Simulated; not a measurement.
# N2O6Na2, PBEsol: a self-consistent calculation at fixed positions

Program: an electronic-structure code (development build), plane waves with its own PAW datasets. The cell matches entry 8103615 of the Crystallography Open Database, at 1.011 times its volume per atom.

## Input

Lengths are in Å, energies in eV and positions fractional. Keys for the starting density, mixing and convergence are left out.

```yaml
crystal:
  lattice:
    - [2.54218822, 1.46772915, 5.54626126]
    - [-2.54218822, 1.46772915, 5.54626126]
    - [0.0, -2.93546833, 5.54626126]
  atoms:
    - { symbol: "N", position: [0.25, 0.25, 0.25] }
    - { symbol: "N", position: [0.75, 0.75, 0.75] }
    - { symbol: O, position: [0.49801, 0.00199, 0.25] }
    - { symbol: O, position: [0.25, 0.49801, 0.00199] }
    - { symbol: O, position: [0.00199, 0.25, 0.49801] }
    - { symbol: O, position: [0.50199, 0.99801, 0.75] }
    - { symbol: O, position: [0.75, 0.50199, 0.99801] }
    - { symbol: O, position: [0.99801, 0.75, 0.50199] }
    - { symbol: Na, position: [0.0, 0.0, 0.0] }
    - { symbol: Na, position: [0.5, 0.5, 0.5] }
kpoints:
  mp_grid: { grid: [4, 4, 4], shift: [0.0, 0.0, 0.0] }
magnetization:
  spin_polarized: false
scf:
  occupations: { method: methfessel_paxton, width: 0.0326 }
  lower_state_search: "off"
hamiltonian:
  pseudopotentials: { kind: paw }
  xc: pbesol
basis:
  ecutwfc: 420
```

## Result

- Free energy: -7068.8432 eV per cell, -706.8843 eV per atom (its zero depends on the PAW datasets)
- Energy extrapolated to zero smearing: -7068.8432 eV per cell
- Valence electrons: 64
- k-points at the start of the run: 13
- Spin: not polarised

Electrons near each atom are the smooth valence density's integral over a sphere (radii in Å: N 1.02, O 0.95, Na 1.40). The spheres may overlap, only waves up to 11 Å⁻¹ are summed, and the values aren't ionic charges.

| Atom | Electrons |
|---|---|
| N 1 | 6.65 |
| N 2 | 6.65 |
| O 3 | 5.96 |
| O 4 | 5.96 |
| O 5 | 5.96 |
| O 6 | 5.96 |
| O 7 | 5.96 |
| O 8 | 5.96 |
| Na 9 | 8.36 |
| Na 10 | 8.36 |

Long-wave Fourier components of the smooth valence density, as its integral over the cell times exp(-iG·r), in electrons:

| h k l | d, Å | Re | Im |
|---|---|---|---|
| 0 1 1 | 3.892 | -2.62 | 0.00 |
| 1 1 0 | 3.892 | -2.62 | 0.00 |
| 1 0 1 | 3.892 | -2.62 | 0.00 |
| 1 2 1 | 3.024 | 28.2 | 0.00 |
| 2 1 1 | 3.024 | 28.2 | 0.00 |
| 1 1 2 | 3.024 | 28.2 | 0.00 |
| 2 2 2 | 2.773 | -17.8 | 0.00 |
| 1 -1 0 | 2.542 | 9.56 | 0.00 |
| 0 1 -1 | 2.542 | 9.56 | 0.00 |
| 1 0 -1 | 2.542 | 9.56 | 0.00 |
| 0 2 1 | 2.311 | 14.0 | 0.00 |
| 1 2 0 | 2.311 | -14.0 | 0.00 |
| 2 0 1 | 2.311 | -14.0 | 0.00 |
| 2 1 0 | 2.311 | 14.0 | 0.00 |

This state isn't known to be the ground state.
